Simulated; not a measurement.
# S6Cs4, BLYP: a self-consistent calculation at fixed positions

Program: an electronic-structure code (development build), plane waves with its own PAW datasets. The cell is strained, with displaced atoms. It was generated, and needn't be a real material.

## Input

Lengths are in Å, energies in eV and positions fractional. Keys for the starting density, mixing and convergence are left out.

```yaml
crystal:
  lattice:
    - [3.852893, 5.410308, 0.044403]
    - [3.918335, -5.456444, -0.131126]
    - [0.091211, -0.13015, -8.109903]
  atoms:
    - { symbol: S, position: [0.791686, 0.215185, 0.001012] }
    - { symbol: S, position: [0.210706, 0.7862, 0.500318] }
    - { symbol: Cs, position: [0.107176, 0.898748, 0.033059] }
    - { symbol: Cs, position: [0.894045, 0.104831, 0.53297] }
    - { symbol: S, position: [0.05342, 0.381055, 0.142955] }
    - { symbol: S, position: [0.942239, 0.612592, 0.640131] }
    - { symbol: S, position: [0.616167, 0.94783, 0.145367] }
    - { symbol: S, position: [0.386628, 0.051275, 0.647075] }
    - { symbol: Cs, position: [0.571367, 0.435229, 0.315272] }
    - { symbol: Cs, position: [0.425295, 0.562135, 0.819707] }
kpoints:
  mp_grid: { grid: [3, 3, 3], shift: [0.5, 0.5, 0.0] }
magnetization:
  spin_polarized: false
scf:
  occupations: { method: fermi_dirac }
  lower_state_search: "off"
hamiltonian:
  pseudopotentials: { kind: paw }
  xc: blyp
basis:
  ecutwfc: 420
```

## Result

- Free energy: -28205.5583 eV per cell, -2820.5558 eV per atom (its zero depends on the PAW datasets)
- Energy extrapolated to zero smearing: -28205.5577 eV per cell
- Valence electrons: 72
- k-points at the start of the run: 14
- Spin: not polarised

Electrons near each atom are the smooth valence density's integral over a sphere (radii in Å: S 1.32, Cs 1.40). The spheres may overlap, only waves up to 11 Å⁻¹ are summed, and the values aren't ionic charges.

| Atom | Electrons |
|---|---|
| S 1 | 5.46 |
| S 2 | 5.39 |
| Cs 3 | 6.70 |
| Cs 4 | 6.70 |
| S 5 | 5.39 |
| S 6 | 5.36 |
| S 7 | 5.36 |
| S 8 | 5.31 |
| Cs 9 | 6.69 |
| Cs 10 | 6.69 |

Long-wave Fourier components of the smooth valence density, as its integral over the cell times exp(-iG·r), in electrons:

| h k l | d, Å | Re | Im |
|---|---|---|---|
| 0 0 1 | 8.105 | 0.15 | -0.14 |
| 0 1 0 | 6.354 | 2.71 | -0.36 |
| 1 0 0 | 6.285 | 3.00 | 0.01 |
| 1 -1 0 | 5.431 | -6.49 | 0.15 |
| 0 1 1 | 5.092 | -5.10 | -1.91 |
| 1 0 -1 | 4.968 | -5.66 | 1.05 |
| 1 0 1 | 4.965 | 5.45 | 0.96 |
| 0 1 -1 | 4.913 | 5.04 | -1.87 |
| 1 -1 -1 | 4.580 | -1.97 | 6.45 |
| 1 -1 1 | 4.447 | 2.46 | 6.02 |
| 0 0 2 | 4.053 | 6.30 | -11.9 |
| 1 1 0 | 3.885 | 11.2 | -0.27 |
| 1 1 1 | 3.534 | -0.15 | -0.28 |
| 0 1 2 | 3.475 | 10.9 | -8.84 |

This state isn't known to be the ground state.
